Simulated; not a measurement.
# O3PbTi, a composed functional +U: a self-consistent calculation at fixed positions

Program: an electronic-structure code (development build), plane waves with its own PAW datasets. The cell is strained, with displaced atoms. It was generated, and needn't be a real material.

## Input

Lengths are in Å, energies in eV and positions fractional. Keys for the starting density, mixing and convergence are left out.

```yaml
crystal:
  lattice:
    - [3.94847618, 0.04885123, -0.01398181]
    - [0.04885123, 3.95053235, -0.03087638]
    - [-0.01480877, -0.03270259, 4.06597226]
  atoms:
    - { symbol: O, position: [0.51375653, 0.98399931, 0.62940858] }
    - { symbol: O, position: [0.99702788, 0.50017663, 0.61610523] }
    - { symbol: O, position: [0.50287629, 0.49355243, 0.12513971] }
    - { symbol: Pb, position: [0.99807313, 0.01014855, 0.00212168] }
    - { symbol: Ti, position: [0.51154481, 0.50057332, 0.53027192] }
kpoints:
  mp_grid: { grid: [5, 5, 5], shift: [0.5, 0.0, 0.0] }
magnetization:
  spin_polarized: true
scf:
  occupations: { method: fermi_dirac }
hamiltonian:
  pseudopotentials: { kind: paw }
  xc: { exchange: r2scan, correlation: pbe }
  hubbard:
    projectors: all-electron-ortho-atomic
    sites: [{ species: Ti, l: d, u: 7.49, j: 0.43 }]
basis:
  ecutwfc: 500
```

## Result

- Free energy: -16128.1167 eV per cell, -3225.6233 eV per atom (its zero depends on the PAW datasets)
- Energy extrapolated to zero smearing: -16128.1167 eV per cell
- Valence electrons: 44
- k-points at the start of the run: 63
- Spin: collinear, with every site's spin moment under 0.01 μB

Electrons near each atom are the smooth valence density's integral over a sphere (radii in Å: O 0.95, Pb 1.40, Ti 1.40). The spheres may overlap, only waves up to 11 Å⁻¹ are summed, and the values aren't ionic charges.

| Atom | Electrons |
|---|---|
| O 1 | 5.79 |
| O 2 | 5.79 |
| O 3 | 5.88 |
| Pb 4 | 11.82 |
| Ti 5 | 12.15 |

Eigenvalues of the Hubbard occupation matrices (spin up; spin down):

- Ti 5 3d: 0.10 0.17 0.17 0.25 0.30; 0.10 0.17 0.17 0.25 0.30

Long-wave Fourier components of the smooth valence density, as the integral over the cell of the density times exp(-iG·r), in electrons:

| h k l | d, Å | Re | Im |
|---|---|---|---|
| 0 0 1 | 4.066 | -2.70 | 5.00 |
| 0 1 0 | 3.949 | -4.27 | -0.23 |
| 1 0 0 | 3.947 | -4.18 | 1.36 |
| 0 1 -1 | 2.855 | 11.4 | -2.89 |
| 1 0 -1 | 2.842 | 10.7 | -2.15 |
| 1 1 0 | 2.827 | 9.28 | -0.94 |
| 1 0 1 | 2.822 | 9.85 | 0.80 |
| 0 1 1 | 2.811 | 10.3 | 1.06 |
| 1 -1 0 | 2.758 | 9.13 | 0.52 |
| 1 1 -1 | 2.339 | 7.73 | 7.21 |
| 1 1 1 | 2.304 | 8.03 | -6.52 |
| 1 -1 1 | 2.289 | 7.13 | -6.49 |
| 1 -1 -1 | 2.276 | 8.11 | 6.87 |
| 0 0 2 | 2.033 | 9.00 | -11.4 |

This state isn't known to be the ground state.
